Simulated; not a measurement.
# InNSc3, revPBE with spin-orbit coupling: a self-consistent calculation at fixed positions

Program: an electronic-structure code (development build), plane waves with its own PAW datasets. The cell is a known structure type with other elements put in, at an estimated volume, with no exact symmetry. It was generated, and needn't be a real material.

## Input

Lengths are in Å, energies in eV and positions fractional. Keys for the starting density, mixing and convergence are left out.

```yaml
crystal:
  lattice:
    - [4.42907889, 0.03474415, -0.04649466]
    - [0.03474415, 4.43650373, 0.04344243]
    - [-0.04649466, 0.04344243, 4.50360698]
  atoms:
    - { symbol: In, position: [0.992059, 0.997947, 0.998113] }
    - { symbol: "N", position: [0.502172, 0.492803, 0.490484] }
    - { symbol: Sc, position: [0.50501, 0.498523, 0.991794] }
    - { symbol: Sc, position: [0.000953, 0.503788, 0.493545] }
    - { symbol: Sc, position: [0.497289, 0.998653, 0.506247] }
kpoints:
  mp_grid: { grid: [4, 4, 4], shift: [0.5, 0.5, 0.0] }
magnetization:
  noncollinear: true
  spin_orbit: true
scf:
  occupations: { method: fermi_dirac, width: 0.0304 }
hamiltonian:
  pseudopotentials: { kind: paw_fr }
  xc: revpbe
basis:
  ecutwfc: 420
```

## Result

- Free energy: -12413.1035 eV per cell, -2482.6207 eV per atom (its zero depends on the PAW datasets)
- Energy extrapolated to zero smearing: -12413.1007 eV per cell
- Valence electrons: 51
- k-points at the start of the run: 32
- Spin: spinor wavefunctions, with every site's spin moment under 0.01 μB

Electrons near each atom are the smooth valence density's integral over a sphere (radii in Å: In 1.40, N 1.02, Sc 1.40). The spheres may overlap, only waves up to 11 Å⁻¹ are summed, and the values aren't ionic charges.

| Atom | Electrons |
|---|---|
| In 1 | 11.66 |
| N 2 | 4.92 |
| Sc 3 | 9.68 |
| Sc 4 | 9.72 |
| Sc 5 | 9.71 |

Long-wave Fourier components of the smooth valence density, as its integral over the cell times exp(-iG·r), in electrons:

| h k l | d, Å | Re | Im |
|---|---|---|---|
| 0 0 1 | 4.502 | -2.52 | 0.29 |
| 0 1 0 | 4.436 | -2.54 | 0.13 |
| 1 0 0 | 4.428 | -2.55 | 0.63 |
| 0 1 1 | 3.191 | 5.00 | 0.49 |
| 1 0 -1 | 3.191 | 5.01 | 1.27 |
| 1 1 0 | 3.159 | 4.93 | 0.50 |
| 0 1 -1 | 3.129 | 4.91 | -0.50 |
| 1 0 1 | 3.124 | 4.89 | 0.15 |
| 1 -1 0 | 3.109 | 4.85 | -0.36 |
| 1 -1 -1 | 2.593 | 20.1 | 0.16 |
| 1 1 -1 | 2.587 | 20.0 | -0.02 |
| 1 1 1 | 2.585 | 20.0 | 0.35 |
| 1 -1 1 | 2.525 | 19.5 | 0.51 |
| 0 0 2 | 2.251 | 22.3 | 0.94 |

This state isn't known to be the ground state.
